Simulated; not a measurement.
# H6Ca2Ni2, PBE +U: a self-consistent calculation at fixed positions

Program: an electronic-structure code (development build), plane waves with its own PAW datasets. The cell is strained, with displaced atoms. It was generated, and needn't be a real material.

## Input

Lengths are in Å, energies in eV and positions fractional. Keys for the starting density, mixing and convergence are left out.

```yaml
crystal:
  lattice:
    - [7.043068, -0.048622, -0.037859]
    - [-0.024311, 3.482307, 0.015609]
    - [-0.018929, 0.015609, 3.531294]
  atoms:
    - { symbol: H, position: [0.251748, 0.966418, 0.011306] }
    - { symbol: H, position: [0.748055, 0.991134, 0.977283] }
    - { symbol: H, position: [0.000342, 0.49513, 0.995364] }
    - { symbol: H, position: [0.510079, 0.503829, 0.007986] }
    - { symbol: H, position: [0.005452, 0.985359, 0.500368] }
    - { symbol: H, position: [0.497556, 0.019435, 0.497693] }
    - { symbol: Ca, position: [0.257376, 0.520948, 0.521031] }
    - { symbol: Ca, position: [0.758212, 0.51574, 0.505136] }
    - { symbol: Ni, position: [0.004167, 0.000369, 0.014109] }
    - { symbol: Ni, position: [0.501778, 0.991304, 0.990052] }
kpoints:
  mp_grid: { grid: [3, 5, 5], shift: [0.5, 0.5, 0.5] }
magnetization:
  spin_polarized: false
scf:
  occupations: { method: cold, width: 0.2233 }
  lower_state_search: "off"
hamiltonian:
  pseudopotentials: { kind: paw }
  xc: pbe
  hubbard:
    projectors: all-electron-ortho-atomic
    sites: [{ species: Ni, l: d, u_eff: 6.83 }]
basis:
  ecutwfc: 420
```

## Result

- Free energy: -15407.4430 eV per cell, -1540.7443 eV per atom (its zero depends on the PAW datasets)
- Energy extrapolated to zero smearing: -15407.4477 eV per cell
- Valence electrons: 62
- k-points at the start of the run: 38
- Spin: not polarised

Electrons near each atom are the smooth valence density's integral over a sphere (radii in Å: H 0.66, Ca 1.40, Ni 1.38). The spheres may overlap, only waves up to 11 Å⁻¹ are summed, and the values aren't ionic charges.

| Atom | Electrons |
|---|---|
| H 1 | 0.67 |
| H 2 | 0.67 |
| H 3 | 0.68 |
| H 4 | 0.67 |
| H 5 | 0.67 |
| H 6 | 0.67 |
| Ca 7 | 8.53 |
| Ca 8 | 8.52 |
| Ni 9 | 18.08 |
| Ni 10 | 18.10 |

Eigenvalues of the Hubbard occupation matrices (for one spin):

- Ni 9 3d: 0.86 0.86 0.96 0.96 0.96
- Ni 10 3d: 0.84 0.86 0.96 0.96 0.96

Long-wave Fourier components of the smooth valence density, as its integral over the cell times exp(-iG·r), in electrons:

| h k l | d, Å | Re | Im |
|---|---|---|---|
| 1 0 0 | 7.042 | 0.02 | -0.25 |
| 0 0 1 | 3.531 | 18.2 | 0.70 |
| 2 0 0 | 3.521 | 18.3 | 0.02 |
| 0 1 0 | 3.482 | 18.2 | 2.42 |
| 1 0 -1 | 3.170 | -0.47 | 1.92 |
| 1 0 1 | 3.143 | 0.31 | -2.27 |
| 1 -1 0 | 3.139 | -0.32 | 0.40 |
| 1 1 0 | 3.104 | 0.26 | -0.99 |
| 2 0 -1 | 2.507 | 33.1 | -0.74 |
| 2 -1 0 | 2.493 | 33.0 | -1.18 |
| 0 1 1 | 2.490 | 32.7 | -1.30 |
| 2 0 1 | 2.480 | 32.6 | -3.04 |
| 0 1 -1 | 2.469 | 32.7 | 0.78 |
| 2 1 0 | 2.459 | 32.5 | -2.36 |

This state isn't known to be the ground state.
